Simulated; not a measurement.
# RhTa, a composed functional: a self-consistent calculation at fixed positions

Program: an electronic-structure code (development build), plane waves with its own PAW datasets. The cell is a known structure type with other elements put in, at an estimated volume. It was generated, and needn't be a real material.

## Input

Lengths are in Å, energies in eV and positions fractional. Keys for the starting density, mixing and convergence are left out.

```yaml
crystal:
  lattice:
    - [3.129982, 0.0, 0.0]
    - [0.0, 3.129982, 0.0]
    - [0.0, 0.0, 3.180577]
  atoms:
    - { symbol: Rh, position: [0.0, 0.0, 0.0] }
    - { symbol: Ta, position: [0.5, 0.5, 0.5] }
kpoints:
  mp_grid: { grid: [4, 4, 4], shift: [0, 0, 0] }
magnetization:
  spin_polarized: false
scf:
  occupations: { method: fermi_dirac }
hamiltonian:
  pseudopotentials: { kind: paw }
  xc: { exchange: pbe, correlation: pbe, exx: { coeff: 0.37 } }
basis:
  ecutwfc: 420
```

## Result

The hybrid ran on the mesh above. Its free energy and density were then corrected to a 6×6×6 mesh, by adding the change that a PBE run showed between the two meshes.

- Free energy: -16334.9048 eV per cell, -8167.4524 eV per atom (its zero depends on the PAW datasets)
- Valence electrons: 30
- k-points at the start of the run: 18
- Spin: not polarised

Electrons near each atom are the smooth valence density's integral over a sphere (radii in Å: Rh 1.40, Ta 1.40). The spheres may overlap, only waves up to 11 Å⁻¹ are summed, and the values aren't ionic charges.

| Atom | Electrons |
|---|---|
| Rh 1 | 16.68 |
| Ta 2 | 11.16 |

Long-wave Fourier components of the smooth valence density, as the integral over the cell of the density times exp(-iG·r), in electrons:

| h k l | d, Å | Re | Im |
|---|---|---|---|
| 0 0 1 | 3.181 | 4.36 | 0.00 |
| 0 1 0 | 3.130 | 4.37 | 0.00 |
| 1 0 0 | 3.130 | 4.37 | 0.00 |
| 0 1 1 | 2.231 | 11.9 | 0.00 |
| 0 1 -1 | 2.231 | 11.9 | 0.00 |
| 1 0 1 | 2.231 | 11.9 | 0.00 |
| 1 0 -1 | 2.231 | 11.9 | 0.00 |
| 1 1 0 | 2.213 | 11.8 | 0.00 |
| 1 -1 0 | 2.213 | 11.8 | 0.00 |
| 1 1 1 | 1.817 | 2.85 | 0.00 |
| 1 1 -1 | 1.817 | 2.85 | 0.00 |
| 1 -1 1 | 1.817 | 2.85 | 0.00 |
| 1 -1 -1 | 1.817 | 2.85 | 0.00 |
| 0 0 2 | 1.590 | 6.25 | 0.00 |

This state isn't known to be the ground state.
